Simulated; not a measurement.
# Cd3Br, r2SCAN: a self-consistent calculation at fixed positions

Program: an electronic-structure code (development build), plane waves with its own PAW datasets. The cell is a known structure type with other elements put in, at an estimated volume, with no exact symmetry. It was generated, and needn't be a real material.

## Input

Lengths are in Å, energies in eV and positions fractional. Keys for the starting density, mixing and convergence are left out.

```yaml
crystal:
  lattice:
    - [4.47695425, 0.0107821, 0.00817042]
    - [0.0107821, 4.48893794, 0.00924611]
    - [0.00817042, 0.00924611, 4.49070457]
  atoms:
    - { symbol: Cd, position: [0.989778, 0.491929, 0.499703] }
    - { symbol: Cd, position: [0.50216, 0.991314, 0.499041] }
    - { symbol: Cd, position: [0.503927, 0.500482, 0.983926] }
    - { symbol: Br, position: [0.007333, 0.001706, 0.993856] }
kpoints:
  mp_grid: { grid: [4, 4, 4], shift: [0.0, 0.0, 0.0] }
magnetization:
  spin_polarized: false
scf:
  occupations: { method: fermi_dirac, width: 0.0112 }
  lower_state_search: "off"
hamiltonian:
  pseudopotentials: { kind: paw }
  xc: r2scan
basis:
  ecutwfc: 500
```

## Result

- Free energy: -27597.0746 eV per cell, -6899.2686 eV per atom (its zero depends on the PAW datasets)
- Energy extrapolated to zero smearing: -27597.0731 eV per cell
- Valence electrons: 67
- k-points at the start of the run: 36
- Spin: not polarised

Electrons near each atom are the smooth valence density's integral over a sphere (radii in Å: Cd 1.40, Br 1.40). The spheres may overlap, only waves up to 11 Å⁻¹ are summed, and the values aren't ionic charges.

| Atom | Electrons |
|---|---|
| Cd 1 | 18.69 |
| Cd 2 | 18.69 |
| Cd 3 | 18.69 |
| Br 4 | 6.10 |

Long-wave Fourier components of the smooth valence density, as its integral over the cell times exp(-iG·r), in electrons:

| h k l | d, Å | Re | Im |
|---|---|---|---|
| 0 0 1 | 4.491 | -11.9 | 1.72 |
| 0 1 0 | 4.489 | -11.8 | 0.07 |
| 1 0 0 | 4.477 | -11.8 | 1.48 |
| 0 1 1 | 3.181 | -10.7 | -1.39 |
| 1 1 0 | 3.178 | -10.7 | -2.74 |
| 1 0 1 | 3.176 | -10.7 | -2.12 |
| 0 1 -1 | 3.168 | -10.6 | 1.30 |
| 1 0 -1 | 3.165 | -10.6 | 0.34 |
| 1 -1 0 | 3.162 | -10.7 | 0.34 |
| 1 1 1 | 2.601 | 38.3 | 2.81 |
| 1 1 -1 | 2.587 | 38.0 | 0.03 |
| 1 -1 -1 | 2.586 | 38.1 | -2.38 |
| 1 -1 1 | 2.585 | 38.1 | 0.40 |
| 0 0 2 | 2.245 | 32.7 | 2.38 |

This state isn't known to be the ground state.
